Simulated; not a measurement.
# PbSO6B2, a composed functional: a self-consistent calculation at fixed positions

Program: an electronic-structure code (development build), plane waves with its own PAW datasets. The cell is a crystal's, with a point defect. It was generated, and needn't be a real material.

## Input

Lengths are in Å, energies in eV and positions fractional. Keys for the starting density, mixing and convergence are left out.

```yaml
crystal:
  lattice:
    - [2.358898, 4.255687, 0.146594]
    - [-2.393164, 4.27547, -0.015341]
    - [-2.208915, 1.512624, 4.987651]
  atoms:
    - { symbol: Pb, position: [0.028806, 0.000382, 0.971716] }
    - { symbol: S, position: [0.535939, 0.99323, 0.512118] }
    - { symbol: O, position: [0.970974, 0.789673, 0.74689] }
    - { symbol: O, position: [0.256791, 0.259945, 0.727252] }
    - { symbol: O, position: [0.57901, 0.472985, 0.765478] }
    - { symbol: O, position: [0.049998, 0.221333, 0.250569] }
    - { symbol: O, position: [0.771804, 0.778306, 0.248796] }
    - { symbol: O, position: [0.457281, 0.49361, 0.242288] }
    - { symbol: B, position: [0.253122, 0.498856, 0.749783] }
    - { symbol: B, position: [0.745388, 0.518863, 0.253619] }
kpoints:
  mp_grid: { grid: [5, 5, 4], shift: [0.0, 0.0, 0.5] }
magnetization:
  spin_polarized: false
scf:
  occupations: { method: fermi_dirac }
  lower_state_search: "off"
hamiltonian:
  pseudopotentials: { kind: paw }
  xc: { exchange: rpbe, correlation: pbe }
basis:
  ecutwfc: 420
```

## Result

- Free energy: -16549.9968 eV per cell, -1654.9997 eV per atom (its zero depends on the PAW datasets)
- Energy extrapolated to zero smearing: -16549.9601 eV per cell
- Valence electrons: 62
- k-points at the start of the run: 50
- Spin: not polarised

Electrons near each atom are the smooth valence density's integral over a sphere (radii in Å: Pb 1.40, S 1.32, O 0.95, B 1.15). The spheres may overlap, only waves up to 11 Å⁻¹ are summed, and the values aren't ionic charges.

| Atom | Electrons |
|---|---|
| Pb 1 | 12.38 |
| S 2 | 5.00 |
| O 3 | 5.91 |
| O 4 | 6.05 |
| O 5 | 5.76 |
| O 6 | 5.75 |
| O 7 | 5.88 |
| O 8 | 5.75 |
| B 9 | 5.67 |
| B 10 | 4.90 |

Long-wave Fourier components of the smooth valence density, as its integral over the cell times exp(-iG·r), in electrons:

| h k l | d, Å | Re | Im |
|---|---|---|---|
| 0 0 1 | 5.036 | 6.21 | 2.06 |
| 1 1 0 | 4.070 | 5.24 | 0.94 |
| 1 0 0 | 4.060 | 6.82 | -0.60 |
| 0 1 1 | 3.968 | 5.99 | 1.46 |
| 1 1 1 | 3.765 | 4.55 | -0.10 |
| 0 1 0 | 3.716 | 1.82 | -0.93 |
| 1 0 -1 | 3.513 | 3.73 | -2.25 |
| 1 0 1 | 2.897 | 14.2 | -0.23 |
| 1 1 -1 | 2.784 | 16.7 | -3.60 |
| 0 1 2 | 2.737 | 15.6 | 2.45 |
| 0 0 2 | 2.518 | -17.6 | 0.98 |
| 1 1 2 | 2.503 | 5.65 | 1.48 |
| 0 1 -1 | 2.499 | 3.06 | -0.19 |
| 1 2 1 | 2.449 | -2.02 | 1.36 |

This state isn't known to be the ground state.
